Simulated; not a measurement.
# Y2Rb2F4, a composed functional: a self-consistent calculation at fixed positions

Program: an electronic-structure code (development build), plane waves with its own PAW datasets. The cell is a known structure type with other elements put in, at an estimated volume. It was generated, and needn't be a real material.

## Input

Lengths are in Å, energies in eV and positions fractional. Keys for the starting density, mixing and convergence are left out.

```yaml
crystal:
  lattice:
    - [3.966274, 0.0, 0.0]
    - [-1.983137, 3.434897, 0.0]
    - [0.0, 0.0, 14.029157]
  atoms:
    - { symbol: "Y", position: [0.0, 0.0, 0.0] }
    - { symbol: "Y", position: [0.0, 0.0, 0.5] }
    - { symbol: Rb, position: [0.3333, 0.6667, 0.25] }
    - { symbol: Rb, position: [0.6666, 0.3333, 0.75] }
    - { symbol: F, position: [0.3333, 0.6667, 0.0834] }
    - { symbol: F, position: [0.6666, 0.3333, 0.5834] }
    - { symbol: F, position: [0.3333, 0.6667, 0.4166] }
    - { symbol: F, position: [0.6667, 0.3334, 0.9166] }
kpoints:
  mp_grid: { grid: [5, 5, 2], shift: [0.0, 0.0, 0.5] }
magnetization:
  spin_polarized: false
scf:
  occupations: { method: fermi_dirac, width: 0.0596 }
  lower_state_search: "off"
hamiltonian:
  pseudopotentials: { kind: paw }
  xc: { exchange: { pbe: 0.79, b88: 0.21 }, correlation: lyp }
basis:
  ecutwfc: 420
```

## Result

- Free energy: -17484.7388 eV per cell, -2185.5924 eV per atom (its zero depends on the PAW datasets)
- Energy extrapolated to zero smearing: -17484.6805 eV per cell
- Valence electrons: 68
- k-points at the start of the run: 25
- Spin: not polarised

Electrons near each atom are the smooth valence density's integral over a sphere (radii in Å: Y 1.40, Rb 1.40, F 0.96). The spheres may overlap, only waves up to 11 Å⁻¹ are summed, and the values aren't ionic charges.

| Atom | Electrons |
|---|---|
| Y 1 | 8.74 |
| Y 2 | 8.74 |
| Rb 3 | 7.57 |
| Rb 4 | 7.57 |
| F 5 | 6.69 |
| F 6 | 6.69 |
| F 7 | 6.69 |
| F 8 | 6.69 |

Long-wave Fourier components of the smooth valence density, as its integral over the cell times exp(-iG·r), in electrons:

| h k l | d, Å | Re | Im |
|---|---|---|---|
| 0 0 2 | 7.015 | 16.6 | 0.00 |
| 0 0 4 | 3.507 | 10.1 | 0.00 |
| 0 1 0 | 3.435 | -4.44 | 0.00 |
| 1 0 0 | 3.435 | -4.44 | 0.00 |
| 1 -1 0 | 3.435 | -4.45 | -0.01 |
| 0 1 1 | 3.336 | 18.2 | 0.00 |
| 0 1 -1 | 3.336 | -18.2 | 0.00 |
| 1 0 1 | 3.336 | -18.2 | 0.00 |
| 1 0 -1 | 3.336 | 18.2 | 0.01 |
| 1 -1 1 | 3.336 | 18.2 | 0.01 |
| 1 -1 -1 | 3.336 | -18.2 | -0.01 |
| 0 1 2 | 3.085 | 9.60 | 0.00 |
| 0 1 -2 | 3.085 | 9.61 | 0.00 |
| 1 0 2 | 3.085 | 9.61 | 0.00 |

This state isn't known to be the ground state.
